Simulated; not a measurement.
# TiCoSn, PBE with spin-orbit coupling: a self-consistent calculation at fixed positions

Program: an electronic-structure code (development build), plane waves with its own PAW datasets. The cell is strained, with displaced atoms. It was generated, and needn't be a real material.

## Input

Lengths are in Å, energies in eV and positions fractional. Keys for the starting density, mixing and convergence are left out.

```yaml
crystal:
  lattice:
    - [0.06798, 2.916923, 2.95523]
    - [3.05041, -0.01032, 3.033529]
    - [2.969937, 2.914749, 0.070154]
  atoms:
    - { symbol: Ti, position: [0.25041, 0.254822, 0.236112], spin: 1, spin_axis: [0.71361, 0.70035, 0.01686] }
    - { symbol: Co, position: [0.996106, 0.006902, 0.9987], spin: 3, spin_axis: [0.71361, 0.70035, 0.01686] }
    - { symbol: Sn, position: [0.512498, 0.497882, 0.506843] }
kpoints:
  mp_grid: { grid: [5, 5, 5], shift: [0.5, 0.0, 0.5] }
magnetization:
  noncollinear: true
  spin_orbit: true
scf:
  occupations: { method: fermi_dirac }
hamiltonian:
  pseudopotentials: { kind: paw_fr }
  xc: pbe
basis:
  ecutwfc: 420
```

## Result

- Free energy: -13651.1953 eV per cell, -4550.3984 eV per atom (its zero depends on the PAW datasets)
- Energy extrapolated to zero smearing: -13651.1527 eV per cell
- Valence electrons: 43
- k-points at the start of the run: 125
- Spin: spinor wavefunctions
- Total spin moment of the cell: about (0.0, 0.0, 0.0) μB

Electrons near each atom are the smooth valence density's integral over a sphere (radii in Å: Ti 1.40, Co 1.39, Sn 1.40). The spheres may overlap, only waves up to 11 Å⁻¹ are summed, and the values aren't ionic charges. The spin moments are the program's own, under a smooth weight round each atom that overlaps its neighbours', so an atom can show some of a neighbour's spin and they needn't add up to the total.

| Atom | Electrons | Spin moment (x, y, z), μB |
|---|---|---|
| Ti 1 | 11.42 | 0.00, 0.00, 0.00 |
| Co 2 | 16.67 | 0.01, 0.01, 0.00 |
| Sn 3 | 12.64 | 0.00, 0.00, 0.00 |

Long-wave Fourier components of the smooth valence density, as its integral over the cell times exp(-iG·r), in electrons:

| h k l | d, Å | Re | Im |
|---|---|---|---|
| 0 1 0 | 3.472 | 4.07 | -8.82 |
| 1 1 1 | 3.456 | 3.94 | 8.92 |
| 1 0 0 | 3.353 | 4.39 | -6.87 |
| 0 0 1 | 3.350 | 5.09 | -7.37 |
| 0 1 1 | 2.973 | 13.4 | -1.11 |
| 1 1 0 | 2.957 | 13.3 | -0.52 |
| 1 0 1 | 2.921 | 13.2 | -1.17 |
| 1 2 1 | 2.151 | 21.1 | -0.97 |
| 1 -1 0 | 2.088 | 20.5 | 0.31 |
| 0 1 -1 | 2.081 | 20.4 | -0.80 |
| 1 1 2 | 2.079 | 20.3 | -0.14 |
| 2 1 1 | 2.075 | 20.3 | -0.62 |
| 1 0 -1 | 2.046 | 20.0 | -0.47 |
| 0 2 1 | 1.817 | 4.06 | 3.57 |

This state isn't known to be the ground state.
